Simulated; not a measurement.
# Tl2Cd2I2Se4, r2SCAN: a self-consistent calculation at fixed positions

Program: an electronic-structure code (development build), plane waves with its own PAW datasets. The cell is a known structure type with other elements put in, at an estimated volume. It was generated, and needn't be a real material.

## Input

Lengths are in Å, energies in eV and positions fractional. Keys for the starting density, mixing and convergence are left out.

```yaml
crystal:
  lattice:
    - [0.0, 4.143493, 0.0]
    - [6.750473, -2.071746, 0.0]
    - [0.154738, 0.0, -10.073866]
  atoms:
    - { symbol: Tl, position: [0.28679, 0.57358, 0.31286] }
    - { symbol: Tl, position: [0.71321, 0.42642, 0.68714] }
    - { symbol: Cd, position: [0.0, 0.0, 0.5] }
    - { symbol: Cd, position: [0.0, 0.0, 0.0] }
    - { symbol: I, position: [0.36088, 0.72176, 0.9234] }
    - { symbol: I, position: [0.63912, 0.27824, 0.0766] }
    - { symbol: Se, position: [0.92128, 0.84256, 0.25835] }
    - { symbol: Se, position: [0.07872, 0.15744, 0.74165] }
    - { symbol: Se, position: [0.35803, 0.71606, 0.55798] }
    - { symbol: Se, position: [0.64197, 0.28394, 0.44202] }
kpoints:
  mp_grid: { grid: [5, 3, 2], shift: [0.5, 0.0, 0.5] }
magnetization:
  spin_polarized: false
scf:
  occupations: { method: fermi_dirac, width: 0.0573 }
  lower_state_search: "off"
hamiltonian:
  pseudopotentials: { kind: paw }
  xc: r2scan
basis:
  ecutwfc: 500
```

## Result

- Free energy: -76425.0205 eV per cell, -7642.5020 eV per atom (its zero depends on the PAW datasets)
- Energy extrapolated to zero smearing: -76425.0023 eV per cell
- Valence electrons: 164
- k-points at the start of the run: 15
- Spin: not polarised

Electrons near each atom are the smooth valence density's integral over a sphere (radii in Å: Tl 1.40, Cd 1.40, I 1.40, Se 1.40). The spheres may overlap, only waves up to 11 Å⁻¹ are summed, and the values aren't ionic charges.

| Atom | Electrons |
|---|---|
| Tl 1 | 11.18 |
| Tl 2 | 11.18 |
| Cd 3 | 18.64 |
| Cd 4 | 18.63 |
| I 5 | 15.12 |
| I 6 | 15.12 |
| Se 7 | 14.97 |
| Se 8 | 14.97 |
| Se 9 | 14.97 |
| Se 10 | 14.97 |

Long-wave Fourier components of the smooth valence density, as its integral over the cell times exp(-iG·r), in electrons:

| h k l | d, Å | Re | Im |
|---|---|---|---|
| 0 0 1 | 10.074 | -11.1 | 0.00 |
| 0 1 0 | 6.750 | 20.9 | 0.00 |
| 0 1 1 | 5.648 | 16.8 | 0.00 |
| 0 1 -1 | 5.568 | -1.74 | 0.00 |
| 0 0 2 | 5.037 | 28.9 | 0.00 |
| 0 1 2 | 4.067 | 10.7 | 0.00 |
| 0 1 -2 | 4.007 | 33.3 | 0.00 |
| 1 0 0 | 3.961 | 17.6 | 0.00 |
| 1 -1 0 | 3.961 | 17.6 | 0.00 |
| 1 0 1 | 3.692 | 13.2 | 0.00 |
| 1 -1 -1 | 3.692 | 13.2 | 0.00 |
| 1 -1 1 | 3.681 | -10.7 | 0.00 |
| 1 0 -1 | 3.681 | -10.7 | 0.00 |
| 0 2 0 | 3.375 | -13.4 | 0.00 |

This state isn't known to be the ground state.
